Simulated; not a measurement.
# Pd2Ba2, HSE06: a self-consistent calculation at fixed positions

Program: an electronic-structure code (development build), plane waves with its own PAW datasets. The cell is a known structure type with other elements put in, at an estimated volume. It was generated, and needn't be a real material.

## Input

Lengths are in Å, energies in eV and positions fractional. Keys for the starting density, mixing and convergence are left out.

```yaml
crystal:
  lattice:
    - [2.487976, 4.309301, 0.0]
    - [-2.487976, 4.309301, 0.0]
    - [0.0, 0.0, 5.333135]
  atoms:
    - { symbol: Pd, position: [0.0, 0.0, 0.0] }
    - { symbol: Pd, position: [0.0, 0.0, 0.5] }
    - { symbol: Ba, position: [0.3333, 0.3334, 0.25] }
    - { symbol: Ba, position: [0.6666, 0.6667, 0.75] }
kpoints:
  mp_grid: { grid: [3, 3, 2], shift: [0, 0, 0] }
magnetization:
  spin_polarized: false
scf:
  occupations: { method: fermi_dirac }
hamiltonian:
  pseudopotentials: { kind: paw }
  xc: hse06
basis:
  ecutwfc: 420
```

## Result

The hybrid ran on the mesh above. Its free energy and density were then corrected to a 4×4×4 mesh, by adding the change that a PBE run showed between the two meshes.

- Free energy: -25861.6847 eV per cell, -6465.4212 eV per atom (its zero depends on the PAW datasets)
- Valence electrons: 56
- k-points at the start of the run: 8
- Spin: not polarised

Electrons near each atom are the smooth valence density's integral over a sphere (radii in Å: Pd 1.40, Ba 1.40). The spheres may overlap, only waves up to 11 Å⁻¹ are summed, and the values aren't ionic charges.

| Atom | Electrons |
|---|---|
| Pd 1 | 17.41 |
| Pd 2 | 17.41 |
| Ba 3 | 7.41 |
| Ba 4 | 7.41 |

Long-wave Fourier components of the smooth valence density, as the integral over the cell of the density times exp(-iG·r), in electrons:

| h k l | d, Å | Re | Im |
|---|---|---|---|
| 1 1 0 | 4.309 | 23.6 | 0.00 |
| 0 1 0 | 4.309 | 23.6 | 0.00 |
| 1 0 0 | 4.309 | 23.6 | 0.00 |
| 1 1 1 | 3.352 | 7.11 | 0.00 |
| 1 1 -1 | 3.352 | -7.11 | 0.00 |
| 0 1 1 | 3.352 | -7.11 | 0.00 |
| 0 1 -1 | 3.352 | 7.11 | 0.00 |
| 1 0 1 | 3.352 | -7.11 | 0.00 |
| 1 0 -1 | 3.352 | 7.11 | 0.00 |
| 0 0 2 | 2.667 | 15.6 | 0.00 |
| 1 2 0 | 2.488 | 24.0 | 0.00 |
| 2 1 0 | 2.488 | 24.0 | 0.00 |
| 1 -1 0 | 2.488 | 24.0 | 0.00 |
| 1 1 2 | 2.268 | 19.3 | 0.00 |

This state isn't known to be the ground state.
